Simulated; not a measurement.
# EuPd2, r2SCAN: a self-consistent calculation at fixed positions

Program: an electronic-structure code (development build), plane waves with its own PAW datasets. The cell is a crystal's, with a point defect. It was generated, and needn't be a real material.

## Input

Lengths are in Å, energies in eV and positions fractional. Keys for the starting density, mixing and convergence are left out.

```yaml
crystal:
  lattice:
    - [0.011237, 4.146368, -0.003203]
    - [4.119332, 0.011237, -0.013331]
    - [2.080815, 2.082534, -4.833357]
  atoms:
    - { symbol: Eu, position: [0.716123, 0.254294, 0.51601], spin: 7.0 }
    - { symbol: Pd, position: [0.254396, 0.712765, 0.467314], spin: 1.0 }
    - { symbol: Pd, position: [0.030439, 0.992132, 0.972003], spin: 1.0 }
kpoints:
  mp_grid: { grid: [5, 5, 4], shift: [0.5, 0.0, 0.0] }
magnetization:
  spin_polarized: true
scf:
  occupations: { method: fermi_dirac }
hamiltonian:
  pseudopotentials: { kind: paw }
  xc: r2scan
basis:
  ecutwfc: 500
```

## Result

- Free energy: -22751.7480 eV per cell, -7583.9160 eV per atom (its zero depends on the PAW datasets)
- Energy extrapolated to zero smearing: -22751.6754 eV per cell
- Valence electrons: 53
- k-points at the start of the run: 51
- Spin: collinear
- Total spin moment of the cell: about 6.9 μB

Electrons near each atom are the smooth valence density's integral over a sphere (radii in Å: Eu 1.40, Pd 1.40). The spheres may overlap, only waves up to 11 Å⁻¹ are summed, and the values aren't ionic charges. The spin moments are the program's own, from other spheres that don't overlap.

| Atom | Electrons | Spin moment, μB |
|---|---|---|
| Eu 1 | 14.83 | 6.62 |
| Pd 2 | 17.24 | -0.04 |
| Pd 3 | 17.10 | -0.02 |

Long-wave Fourier components of the smooth valence density, as its integral over the cell times exp(-iG·r), in electrons:

| h k l | d, Å | Re | Im |
|---|---|---|---|
| 0 0 1 | 4.825 | -12.9 | 0.91 |
| 1 0 1 | 3.812 | 12.5 | 1.79 |
| 1 0 0 | 3.808 | 10.6 | -5.02 |
| 0 1 1 | 3.797 | 20.6 | 2.15 |
| 0 1 0 | 3.780 | 10.1 | 2.41 |
| 1 1 1 | 2.930 | -8.47 | -5.04 |
| 1 -1 0 | 2.914 | -9.08 | -2.00 |
| 1 0 2 | 2.543 | 13.5 | 0.60 |
| 0 1 2 | 2.543 | 1.25 | 3.87 |
| 1 0 -1 | 2.540 | 14.1 | -1.73 |
| 0 1 -1 | 2.527 | 9.58 | -3.07 |
| 1 1 2 | 2.511 | 26.0 | 7.70 |
| 1 -1 -1 | 2.498 | 25.5 | -5.76 |
| 1 1 0 | 2.498 | 27.4 | 2.14 |

This state isn't known to be the ground state.
